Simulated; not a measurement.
# Nb3Os3B3, a composed functional: a self-consistent calculation at fixed positions

Program: an electronic-structure code (development build), plane waves with its own PAW datasets. The cell is a known structure type with other elements put in, at an estimated volume. It was generated, and needn't be a real material.

## Input

Lengths are in Å, energies in eV and positions fractional. Keys for the starting density, mixing and convergence are left out.

```yaml
crystal:
  lattice:
    - [5.979158, 0.0, 0.0]
    - [-2.989579, 5.178104, 0.0]
    - [0.0, 0.0, 3.311089]
  atoms:
    - { symbol: Nb, position: [0.589, 0.0, 0.5] }
    - { symbol: Nb, position: [0.411, 0.411, 0.5] }
    - { symbol: Nb, position: [0.0, 0.589, 0.5] }
    - { symbol: Os, position: [0.242, 0.0, 0.0] }
    - { symbol: Os, position: [0.758, 0.758, 0.0] }
    - { symbol: Os, position: [0.0, 0.242, 0.0] }
    - { symbol: B, position: [0.3333, 0.6667, 0.0] }
    - { symbol: B, position: [0.6667, 0.3333, 0.0] }
    - { symbol: B, position: [0.0, 0.0, 0.5] }
kpoints:
  mp_grid: { grid: [4, 4, 5], shift: [0.0, 0.0, 0.0] }
magnetization:
  spin_polarized: false
scf:
  occupations: { method: fermi_dirac, width: 0.0591 }
  lower_state_search: "off"
hamiltonian:
  pseudopotentials: { kind: paw }
  xc: { exchange: { slater: 0.76, rpbe: 0.24 }, correlation: lyp }
basis:
  ecutwfc: 420
```

## Result

- Free energy: -47064.1872 eV per cell, -5229.3541 eV per atom (its zero depends on the PAW datasets)
- Energy extrapolated to zero smearing: -47064.1600 eV per cell
- Valence electrons: 96
- k-points at the start of the run: 21
- Spin: not polarised

Electrons near each atom are the smooth valence density's integral over a sphere (radii in Å: Nb 1.40, Os 1.40, B 1.15). The spheres may overlap, only waves up to 11 Å⁻¹ are summed, and the values aren't ionic charges.

| Atom | Electrons |
|---|---|
| Nb 1 | 11.83 |
| Nb 2 | 11.83 |
| Nb 3 | 11.83 |
| Os 4 | 15.68 |
| Os 5 | 15.68 |
| Os 6 | 15.68 |
| B 7 | 3.11 |
| B 8 | 3.11 |
| B 9 | 3.55 |

Long-wave Fourier components of the smooth valence density, as its integral over the cell times exp(-iG·r), in electrons:

| h k l | d, Å | Re | Im |
|---|---|---|---|
| 1 0 0 | 5.178 | 7.22 | 0.00 |
| 0 1 0 | 5.178 | 7.22 | 0.00 |
| 1 -1 0 | 5.178 | 7.22 | 0.00 |
| 0 0 1 | 3.311 | 8.99 | 0.00 |
| 1 1 0 | 2.990 | -12.4 | -3.91 |
| 1 -2 0 | 2.990 | -12.4 | -3.91 |
| 2 -1 0 | 2.990 | -12.4 | 3.91 |
| 0 1 1 | 2.789 | 11.1 | 0.00 |
| 0 1 -1 | 2.789 | 11.1 | 0.00 |
| 1 0 1 | 2.789 | 11.1 | 0.00 |
| 1 0 -1 | 2.789 | 11.1 | 0.00 |
| 1 -1 1 | 2.789 | 11.1 | 0.00 |
| 1 -1 -1 | 2.789 | 11.1 | 0.00 |
| 2 0 0 | 2.589 | 2.99 | 0.00 |

This state isn't known to be the ground state.
